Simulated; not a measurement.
# Si4Co4Tb2, PBE: a self-consistent calculation at fixed positions

Program: an electronic-structure code (development build), plane waves with its own PAW datasets. The cell is disordered. It was generated, and needn't be a real material.

## Input

Lengths are in Å, energies in eV and positions fractional. Keys for the starting density, mixing and convergence are left out.

```yaml
crystal:
  lattice:
    - [4.712512, -0.874167, 0.894391]
    - [0.395212, 5.453985, 0.277916]
    - [-0.093965, -1.669417, 5.727688]
  atoms:
    - { symbol: Si, position: [0.927557, 0.925886, 0.653194] }
    - { symbol: Si, position: [0.83348, 0.136454, 0.41028] }
    - { symbol: Si, position: [0.266214, 0.93898, 0.285006] }
    - { symbol: Si, position: [0.251439, 0.195743, 0.618477] }
    - { symbol: Co, position: [0.317826, 0.365002, 0.309315] }
    - { symbol: Co, position: [0.152378, 0.985852, 0.952872] }
    - { symbol: Co, position: [0.071859, 0.567565, 0.679136] }
    - { symbol: Co, position: [0.516006, 0.721256, 0.738595] }
    - { symbol: Tb, position: [0.848911, 0.586533, 0.295698] }
    - { symbol: Tb, position: [0.62411, 0.296744, 0.8683] }
kpoints:
  mp_grid: { grid: [4, 4, 3], shift: [0.0, 0.0, 0.0] }
magnetization:
  spin_polarized: false
scf:
  occupations: { method: fermi_dirac }
  lower_state_search: "off"
hamiltonian:
  pseudopotentials: { kind: paw }
  xc: pbe
basis:
  ecutwfc: 420
```

## Result

- Free energy: -42921.4249 eV per cell, -4292.1425 eV per atom (its zero depends on the PAW datasets)
- Energy extrapolated to zero smearing: -42920.6340 eV per cell
- Valence electrons: 122
- k-points at the start of the run: 26
- Spin: not polarised

Electrons near each atom are the smooth valence density's integral over a sphere (radii in Å: Si 1.40, Co 1.39, Tb 1.40). The spheres may overlap, only waves up to 11 Å⁻¹ are summed, and the values aren't ionic charges.

| Atom | Electrons |
|---|---|
| Si 1 | 4.69 |
| Si 2 | 3.78 |
| Si 3 | 3.94 |
| Si 4 | 4.44 |
| Co 5 | 17.03 |
| Co 6 | 16.97 |
| Co 7 | 17.16 |
| Co 8 | 16.76 |
| Tb 9 | 17.24 |
| Tb 10 | 17.30 |

Long-wave Fourier components of the smooth valence density, as its integral over the cell times exp(-iG·r), in electrons:

| h k l | d, Å | Re | Im |
|---|---|---|---|
| 0 0 1 | 5.695 | 0.97 | 16.0 |
| 0 1 0 | 5.319 | -22.1 | 1.92 |
| 1 0 0 | 4.759 | 2.25 | -9.53 |
| 0 1 -1 | 4.389 | 33.0 | -14.8 |
| 1 0 1 | 4.060 | -6.82 | -9.37 |
| 1 -1 0 | 3.645 | 4.88 | -19.9 |
| 1 -1 1 | 3.592 | -8.49 | -37.4 |
| 0 1 1 | 3.526 | 7.82 | -1.04 |
| 1 1 0 | 3.456 | -3.52 | -0.36 |
| 1 0 -1 | 3.346 | -3.14 | 7.29 |
| 1 1 1 | 2.956 | 29.7 | 5.84 |
| 1 1 -1 | 2.954 | 14.7 | -29.2 |
| 0 0 2 | 2.847 | -29.7 | 20.4 |
| 0 1 -2 | 2.772 | 13.9 | -13.5 |

This state isn't known to be the ground state.
